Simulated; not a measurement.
# Mn4C8Ce4, r2SCAN: a self-consistent calculation at fixed positions

Program: an electronic-structure code (development build), plane waves with its own PAW datasets. The cell is a known structure type with other elements put in, at an estimated volume. It was generated, and needn't be a real material.

## Input

Lengths are in Å, energies in eV and positions fractional. Keys for the starting density, mixing and convergence are left out.

```yaml
crystal:
  lattice:
    - [3.948306, 0.0, 0.0]
    - [0.0, 3.948306, 0.0]
    - [0.0, 0.0, 15.352567]
  atoms:
    - { symbol: Mn, position: [0.148, 0.1533, 0.594] }
    - { symbol: Mn, position: [0.8467, 0.148, 0.344] }
    - { symbol: Mn, position: [0.852, 0.8467, 0.094] }
    - { symbol: Mn, position: [0.1533, 0.852, 0.844] }
    - { symbol: C, position: [0.145, 0.165, 0.4605] }
    - { symbol: C, position: [0.835, 0.145, 0.2105] }
    - { symbol: C, position: [0.855, 0.835, 0.9605] }
    - { symbol: C, position: [0.165, 0.855, 0.7105] }
    - { symbol: C, position: [0.15, 0.647, 0.637] }
    - { symbol: C, position: [0.353, 0.15, 0.387] }
    - { symbol: C, position: [0.85, 0.353, 0.137] }
    - { symbol: C, position: [0.647, 0.85, 0.887] }
    - { symbol: Ce, position: [0.3485, 0.3517, 0.0] }
    - { symbol: Ce, position: [0.6483, 0.3485, 0.75] }
    - { symbol: Ce, position: [0.6515, 0.6483, 0.5] }
    - { symbol: Ce, position: [0.3517, 0.6515, 0.25] }
kpoints:
  mp_grid: { grid: [5, 5, 2], shift: [0.5, 0.5, 0.5] }
magnetization:
  spin_polarized: false
scf:
  occupations: { method: fermi_dirac }
  lower_state_search: standard
hamiltonian:
  pseudopotentials: { kind: paw }
  xc: r2scan
basis:
  ecutwfc: 500
```

## Result

- Free energy: -43988.0870 eV per cell, -2749.2554 eV per atom (its zero depends on the PAW datasets)
- Energy extrapolated to zero smearing: -43987.7253 eV per cell
- Valence electrons: 140
- k-points at the start of the run: 7
- Spin: not polarised

Electrons near each atom are the smooth valence density's integral over a sphere (radii in Å: Mn 1.40, C 1.06, Ce 1.40). The spheres may overlap, only waves up to 11 Å⁻¹ are summed, and the values aren't ionic charges.

| Atom | Electrons |
|---|---|
| Mn 1 | 14.92 |
| Mn 2 | 14.92 |
| Mn 3 | 14.92 |
| Mn 4 | 14.92 |
| C 5 | 4.11 |
| C 6 | 4.11 |
| C 7 | 4.11 |
| C 8 | 4.11 |
| C 9 | 4.10 |
| C 10 | 4.10 |
| C 11 | 4.10 |
| C 12 | 4.10 |
| Ce 13 | 9.25 |
| Ce 14 | 9.25 |
| Ce 15 | 9.25 |
| Ce 16 | 9.25 |

Long-wave Fourier components of the smooth valence density, as its integral over the cell times exp(-iG·r), in electrons:

| h k l | d, Å | Re | Im |
|---|---|---|---|
| 0 1 0 | 3.948 | 19.0 | 0.00 |
| 1 0 0 | 3.948 | 19.0 | 0.00 |
| 0 0 4 | 3.838 | -12.8 | -20.6 |
| 0 1 1 | 3.824 | -6.61 | 20.9 |
| 0 1 -1 | 3.824 | 6.61 | 20.9 |
| 1 0 1 | 3.824 | 20.9 | 6.61 |
| 1 0 -1 | 3.824 | -20.9 | 6.61 |
| 0 1 2 | 3.511 | 0.01 | 6.77 |
| 0 1 -2 | 3.511 | 0.01 | -6.77 |
| 1 0 2 | 3.511 | -0.01 | -6.77 |
| 1 0 -2 | 3.511 | -0.01 | 6.77 |
| 0 1 3 | 3.126 | 0.52 | -21.3 |
| 0 1 -3 | 3.126 | -0.52 | -21.3 |
| 1 0 3 | 3.126 | 21.3 | 0.52 |

This state isn't known to be the ground state.
